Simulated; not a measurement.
# CuNaS2, a composed functional: a self-consistent calculation at fixed positions

Program: an electronic-structure code (development build), plane waves with its own PAW datasets. The cell is a known structure type with other elements put in, at an estimated volume. It was generated, and needn't be a real material.

## Input

Lengths are in Å, energies in eV and positions fractional. Keys for the starting density, mixing and convergence are left out.

```yaml
crystal:
  lattice:
    - [1.707732, 2.957876, 0.0]
    - [-1.707732, 2.957876, 0.0]
    - [-1.707732, 0.985955, 6.75413]
  atoms:
    - { symbol: Cu, position: [0.0, 0.0, 0.0], spin: 1.0 }
    - { symbol: Na, position: [0.5, 0.0, 0.5], spin: 0.0 }
    - { symbol: S, position: [0.274, 0.452, 0.822], spin: 0.0 }
    - { symbol: S, position: [0.726, 0.548, 0.178], spin: 0.0 }
kpoints:
  mp_grid: { grid: [6, 6, 3], shift: [0, 0, 0] }
magnetization:
  spin_polarized: true
scf:
  occupations: { method: fermi_dirac, width: 0.0115 }
hamiltonian:
  pseudopotentials: { kind: paw }
  xc: { exchange: pbe, correlation: pbe, exx: { coeff: 0.117 } }
basis:
  ecutwfc: 420
```

## Result

- Free energy: -9916.9164 eV per cell, -2479.2291 eV per atom (its zero depends on the PAW datasets)
- Energy extrapolated to zero smearing: -9916.9163 eV per cell
- Valence electrons: 40
- k-points at the start of the run: 34
- Spin: collinear
- Total spin moment of the cell: about 1.1 μB

Electrons near each atom are the smooth valence density's integral over a sphere (radii in Å: Cu 1.40, Na 1.40, S 1.32). The spheres may overlap, only waves up to 11 Å⁻¹ are summed, and the values aren't ionic charges. The spin moments are the program's own, from other spheres that don't overlap.

| Atom | Electrons | Spin moment, μB |
|---|---|---|
| Cu 1 | 19.03 | 0.38 |
| Na 2 | 8.25 | 0.02 |
| S 3 | 5.38 | 0.21 |
| S 4 | 5.38 | 0.21 |

Long-wave Fourier components of the smooth valence density, as its integral over the cell times exp(-iG·r), in electrons:

| h k l | d, Å | Re | Im |
|---|---|---|---|
| 0 0 1 | 6.754 | 14.1 | 0.00 |
| 0 0 2 | 3.377 | 18.2 | 0.00 |
| 0 1 1 | 2.927 | 7.01 | 0.00 |
| 1 0 0 | 2.927 | 7.01 | 0.00 |
| 1 1 0 | 2.927 | 7.01 | 0.00 |
| 0 1 0 | 2.839 | 16.1 | 0.00 |
| 1 0 -1 | 2.839 | 16.1 | 0.00 |
| 1 1 1 | 2.839 | 16.1 | 0.00 |
| 0 1 2 | 2.554 | 22.7 | 0.00 |
| 1 0 1 | 2.554 | 22.7 | 0.00 |
| 1 1 -1 | 2.554 | 22.7 | 0.00 |
| 0 1 -1 | 2.389 | 4.76 | 0.00 |
| 1 0 -2 | 2.389 | 4.76 | 0.00 |
| 1 1 2 | 2.389 | 4.76 | 0.00 |

This state isn't known to be the ground state.
